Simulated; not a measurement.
# La2Co4, r2SCAN: a self-consistent calculation at fixed positions

Program: an electronic-structure code (development build), plane waves with its own PAW datasets. The cell is a known structure type with other elements put in, at an estimated volume. It was generated, and needn't be a real material.

## Input

Lengths are in Å, energies in eV and positions fractional. Keys for the starting density, mixing and convergence are left out.

```yaml
crystal:
  lattice:
    - [0.0, 3.820085, 3.820085]
    - [3.820085, 0.0, 3.820085]
    - [3.820085, 3.820085, 0.0]
  atoms:
    - { symbol: La, position: [0.0, 0.0, 0.0] }
    - { symbol: La, position: [0.25, 0.25, 0.25] }
    - { symbol: Co, position: [0.625, 0.625, 0.625] }
    - { symbol: Co, position: [0.125, 0.625, 0.625] }
    - { symbol: Co, position: [0.625, 0.625, 0.125] }
    - { symbol: Co, position: [0.625, 0.125, 0.625] }
kpoints:
  mp_grid: { grid: [4, 4, 4], shift: [0.0, 0.0, 0.0] }
magnetization:
  spin_polarized: false
scf:
  occupations: { method: fermi_dirac, width: 0.0246 }
  lower_state_search: "off"
hamiltonian:
  pseudopotentials: { kind: paw }
  xc: r2scan
basis:
  ecutwfc: 500
```

## Result

- Free energy: -33053.3405 eV per cell, -5508.8901 eV per atom (its zero depends on the PAW datasets)
- Energy extrapolated to zero smearing: -33053.3323 eV per cell
- Valence electrons: 90
- k-points at the start of the run: 8
- Spin: not polarised

Electrons near each atom are the smooth valence density's integral over a sphere (radii in Å: La 1.40, Co 1.39). The spheres may overlap, only waves up to 11 Å⁻¹ are summed, and the values aren't ionic charges.

| Atom | Electrons |
|---|---|
| La 1 | 8.41 |
| La 2 | 8.41 |
| Co 3 | 16.50 |
| Co 4 | 16.50 |
| Co 5 | 16.50 |
| Co 6 | 16.50 |

Long-wave Fourier components of the smooth valence density, as its integral over the cell times exp(-iG·r), in electrons:

| h k l | d, Å | Re | Im |
|---|---|---|---|
| 0 0 1 | 4.411 | -14.2 | 14.2 |
| 0 1 0 | 4.411 | -14.2 | 14.2 |
| 1 0 0 | 4.411 | -14.2 | 14.2 |
| 1 1 1 | 4.411 | -14.2 | -14.2 |
| 0 1 -1 | 2.701 | 6.43 | 0.00 |
| 1 0 -1 | 2.701 | 6.43 | 0.00 |
| 1 1 2 | 2.701 | 6.43 | 0.00 |
| 1 2 1 | 2.701 | 6.43 | 0.00 |
| 1 -1 0 | 2.701 | 6.43 | 0.00 |
| 2 1 1 | 2.701 | 6.43 | 0.00 |
| 0 1 2 | 2.304 | 17.4 | 17.4 |
| 0 2 1 | 2.304 | 17.4 | 17.4 |
| 1 0 2 | 2.304 | 17.4 | 17.4 |
| 1 1 -1 | 2.304 | 17.4 | -17.4 |

This state isn't known to be the ground state.
